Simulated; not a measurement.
# S4Na8, r2SCAN: a self-consistent calculation at fixed positions

Program: an electronic-structure code (development build), plane waves with its own PAW datasets. The cell is strained, with displaced atoms. It was generated, and needn't be a real material.

## Input

Lengths are in Å, energies in eV and positions fractional. Keys for the starting density, mixing and convergence are left out.

```yaml
crystal:
  lattice:
    - [-6.426685, 0.002226, 0.010684]
    - [-0.010684, -0.01451, 6.55321]
    - [3.205775, 6.453573, 3.256753]
  atoms:
    - { symbol: S, position: [0.007256, 0.005865, 0.001483] }
    - { symbol: S, position: [0.499739, 0.477298, 0.997911] }
    - { symbol: S, position: [0.738029, 0.749287, 0.508508] }
    - { symbol: S, position: [0.258791, 0.251539, 0.499155] }
    - { symbol: Na, position: [0.881702, 0.108086, 0.256709] }
    - { symbol: Na, position: [0.379457, 0.619271, 0.242786] }
    - { symbol: Na, position: [0.618699, 0.886686, 0.752995] }
    - { symbol: Na, position: [0.118082, 0.370837, 0.749292] }
    - { symbol: Na, position: [0.62665, 0.374293, 0.74734] }
    - { symbol: Na, position: [0.110444, 0.881546, 0.748] }
    - { symbol: Na, position: [0.896246, 0.629588, 0.260596] }
    - { symbol: Na, position: [0.375407, 0.114136, 0.246029] }
kpoints:
  mp_grid: { grid: [3, 3, 3], shift: [0.0, 0.0, 0.0] }
magnetization:
  spin_polarized: false
scf:
  occupations: { method: tetrahedron }
  lower_state_search: "off"
hamiltonian:
  pseudopotentials: { kind: paw }
  xc: r2scan
basis:
  ecutwfc: 500
```

## Result

- Free energy: -15547.2776 eV per cell, -1295.6065 eV per atom (its zero depends on the PAW datasets)
- Valence electrons: 96
- k-points at the start of the run: 14
- Spin: not polarised

Electrons near each atom are the smooth valence density's integral over a sphere (radii in Å: S 1.32, Na 1.40). The spheres may overlap, only waves up to 11 Å⁻¹ are summed, and the values aren't ionic charges.

| Atom | Electrons |
|---|---|
| S 1 | 5.37 |
| S 2 | 5.33 |
| S 3 | 5.35 |
| S 4 | 5.35 |
| Na 5 | 8.32 |
| Na 6 | 8.31 |
| Na 7 | 8.32 |
| Na 8 | 8.33 |
| Na 9 | 8.36 |
| Na 10 | 8.30 |
| Na 11 | 8.29 |
| Na 12 | 8.36 |

Long-wave Fourier components of the smooth valence density, as its integral over the cell times exp(-iG·r), in electrons:

| h k l | d, Å | Re | Im |
|---|---|---|---|
| 0 0 1 | 6.462 | -0.42 | 0.32 |
| 0 1 0 | 5.855 | 1.66 | -0.81 |
| 0 1 1 | 5.834 | 1.76 | -1.08 |
| 1 0 0 | 5.756 | 0.63 | -0.51 |
| 1 0 -1 | 5.753 | 1.28 | -0.76 |
| 1 1 0 | 4.596 | 0.07 | 1.57 |
| 1 -1 -1 | 4.581 | 0.02 | 0.00 |
| 1 1 -1 | 3.750 | 13.9 | 0.45 |
| 1 -1 0 | 3.744 | 15.2 | -0.49 |
| 1 1 1 | 3.741 | 16.2 | -0.07 |
| 1 -1 -2 | 3.731 | 14.7 | -0.06 |
| 0 1 -1 | 3.607 | -1.18 | -0.37 |
| 0 1 2 | 3.592 | -1.51 | -0.58 |
| 1 0 1 | 3.579 | -2.12 | -1.16 |

This state isn't known to be the ground state.
